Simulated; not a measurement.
# Rh3Pa, HSE06: a self-consistent calculation at fixed positions

Program: an electronic-structure code (development build), plane waves with its own PAW datasets. The cell is strained, with displaced atoms. It was generated, and needn't be a real material.

## Input

Lengths are in Å, energies in eV and positions fractional. Keys for the starting density, mixing and convergence are left out.

```yaml
crystal:
  lattice:
    - [4.126275, -0.03487, 0.104928]
    - [-0.03487, 4.119532, -0.032915]
    - [0.104928, -0.032915, 4.07761]
  atoms:
    - { symbol: Rh, position: [0.022779, 0.498235, 0.535695], spin: 0.7 }
    - { symbol: Rh, position: [0.502561, 0.978932, 0.491958], spin: 0.7 }
    - { symbol: Rh, position: [0.497175, 0.503395, 0.033967], spin: 0.7 }
    - { symbol: Pa, position: [0.960086, 0.98955, 0.976074] }
  symmetry: { detect: false, time_reversal: true }
kpoints:
  mp_grid: { grid: [3, 3, 3], shift: [0, 0, 0] }
magnetization:
  spin_polarized: true
scf:
  occupations: { method: fermi_dirac, width: 0.0151 }
hamiltonian:
  pseudopotentials: { kind: paw }
  xc: hse06
basis:
  ecutwfc: 420
```

## Result

The hybrid ran on the mesh above. Its free energy and density were then corrected to a 5×5×5 mesh, by adding the change that a PBE run showed between the two meshes.

- Free energy: -32866.5745 eV per cell, -8216.6436 eV per atom (its zero depends on the PAW datasets)
- Valence electrons: 64
- k-points at the start of the run: 14
- Spin: collinear
- Total spin moment of the cell: about -0.1 μB

Electrons near each atom are the smooth valence density's integral over a sphere (radii in Å: Rh 1.40, Pa 1.40). The spheres may overlap, only waves up to 11 Å⁻¹ are summed, and the values aren't ionic charges. The spin moments are the program's own, from other spheres that don't overlap.

| Atom | Electrons | Spin moment, μB |
|---|---|---|
| Rh 1 | 16.41 | -0.04 |
| Rh 2 | 16.41 | -0.04 |
| Rh 3 | 16.38 | -0.04 |
| Pa 4 | 9.77 | 0.01 |

Long-wave Fourier components of the smooth valence density, as its integral over the cell times exp(-iG·r), in electrons:

| h k l | d, Å | Re | Im |
|---|---|---|---|
| 1 0 0 | 4.122 | -6.34 | -0.05 |
| 0 1 0 | 4.119 | -6.12 | 2.37 |
| 0 0 1 | 4.073 | -6.03 | 0.60 |
| 1 0 1 | 2.974 | -5.61 | 8.09 |
| 1 -1 0 | 2.938 | -6.00 | 4.41 |
| 0 1 -1 | 2.919 | -6.23 | -0.75 |
| 1 1 0 | 2.890 | -6.21 | 1.48 |
| 0 1 1 | 2.874 | -6.03 | -0.76 |
| 1 0 -1 | 2.826 | -5.87 | -3.46 |
| 1 -1 1 | 2.438 | 28.0 | -4.64 |
| 1 1 1 | 2.385 | 27.0 | -2.18 |
| 1 -1 -1 | 2.331 | 26.8 | 1.10 |
| 1 1 -1 | 2.330 | 26.9 | 3.43 |
| 2 0 0 | 2.061 | 22.1 | -1.17 |

This state isn't known to be the ground state.
